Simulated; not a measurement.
# ZnIO6H3, a composed functional: a self-consistent calculation at fixed positions

Program: an electronic-structure code (development build), plane waves with its own PAW datasets. The cell is a known structure type with other elements put in, then strained and with its atoms displaced. It was generated, and needn't be a real material.

## Input

Lengths are in Å, energies in eV and positions fractional. Keys for the starting density, mixing and convergence are left out.

```yaml
crystal:
  lattice:
    - [4.670181, -0.153716, 0.041226]
    - [2.120407, 4.582974, -0.018516]
    - [1.257628, 1.837449, 4.839382]
  atoms:
    - { symbol: Zn, position: [0.993704, 0.006625, 0.998418] }
    - { symbol: I, position: [0.521923, 0.526027, 0.477712] }
    - { symbol: O, position: [0.773766, 0.427541, 0.732384] }
    - { symbol: O, position: [0.53866, 0.884657, 0.323591] }
    - { symbol: O, position: [0.510144, 0.123865, 0.668259] }
    - { symbol: H, position: [0.695176, 0.12567, 0.707879] }
    - { symbol: O, position: [0.273841, 0.579978, 0.238038] }
    - { symbol: O, position: [0.871044, 0.333993, 0.275381] }
    - { symbol: H, position: [0.924994, 0.271621, 0.455048] }
    - { symbol: O, position: [0.174158, 0.663657, 0.715211] }
    - { symbol: H, position: [0.206954, 0.547822, 0.881392] }
kpoints:
  mp_grid: { grid: [4, 4, 4], shift: [0.5, 0.0, 0.5] }
magnetization:
  spin_polarized: false
scf:
  occupations: { method: fermi_dirac }
  lower_state_search: "off"
hamiltonian:
  pseudopotentials: { kind: paw }
  xc:
    exchange: { pbe: { weight: 1.0, kappa: 0.725, mu: 0.23 } }
    correlation: { pbe: { weight: 1.0, beta: 0.0625 } }
basis:
  ecutwfc: 420
```

## Result

- Free energy: -14288.3595 eV per cell, -1298.9418 eV per atom (its zero depends on the PAW datasets)
- Energy extrapolated to zero smearing: -14288.3595 eV per cell
- Valence electrons: 68
- k-points at the start of the run: 32
- Spin: not polarised

Electrons near each atom are the smooth valence density's integral over a sphere (radii in Å: Zn 1.40, I 1.40, O 0.95, H 0.66). The spheres may overlap, only waves up to 11 Å⁻¹ are summed, and the values aren't ionic charges.

| Atom | Electrons |
|---|---|
| Zn 1 | 10.96 |
| I 2 | 17.72 |
| O 3 | 5.82 |
| O 4 | 5.89 |
| O 5 | 5.95 |
| H 6 | 1.22 |
| O 7 | 5.81 |
| O 8 | 5.96 |
| H 9 | 1.21 |
| O 10 | 6.05 |
| H 11 | 1.43 |

Long-wave Fourier components of the smooth valence density, as its integral over the cell times exp(-iG·r), in electrons:

| h k l | d, Å | Re | Im |
|---|---|---|---|
| 0 0 1 | 4.843 | -10.7 | -1.04 |
| 0 1 0 | 4.347 | -9.88 | 0.74 |
| 1 0 0 | 4.287 | -6.45 | 3.15 |
| 0 1 1 | 4.022 | 20.9 | 0.35 |
| 1 1 0 | 3.735 | 21.3 | -2.71 |
| 1 1 1 | 3.722 | -5.98 | 3.59 |
| 1 0 1 | 3.359 | 21.1 | -1.43 |
| 1 0 -1 | 3.079 | 21.9 | -4.54 |
| 0 1 -1 | 2.781 | 12.4 | -1.78 |
| 1 -1 0 | 2.645 | -1.78 | 4.17 |
| 0 1 2 | 2.532 | 4.27 | -0.52 |
| 1 1 -1 | 2.528 | 7.38 | 3.15 |
| 1 1 2 | 2.516 | 19.2 | -1.76 |
| 1 -1 -1 | 2.498 | -8.81 | 3.65 |

This state isn't known to be the ground state.
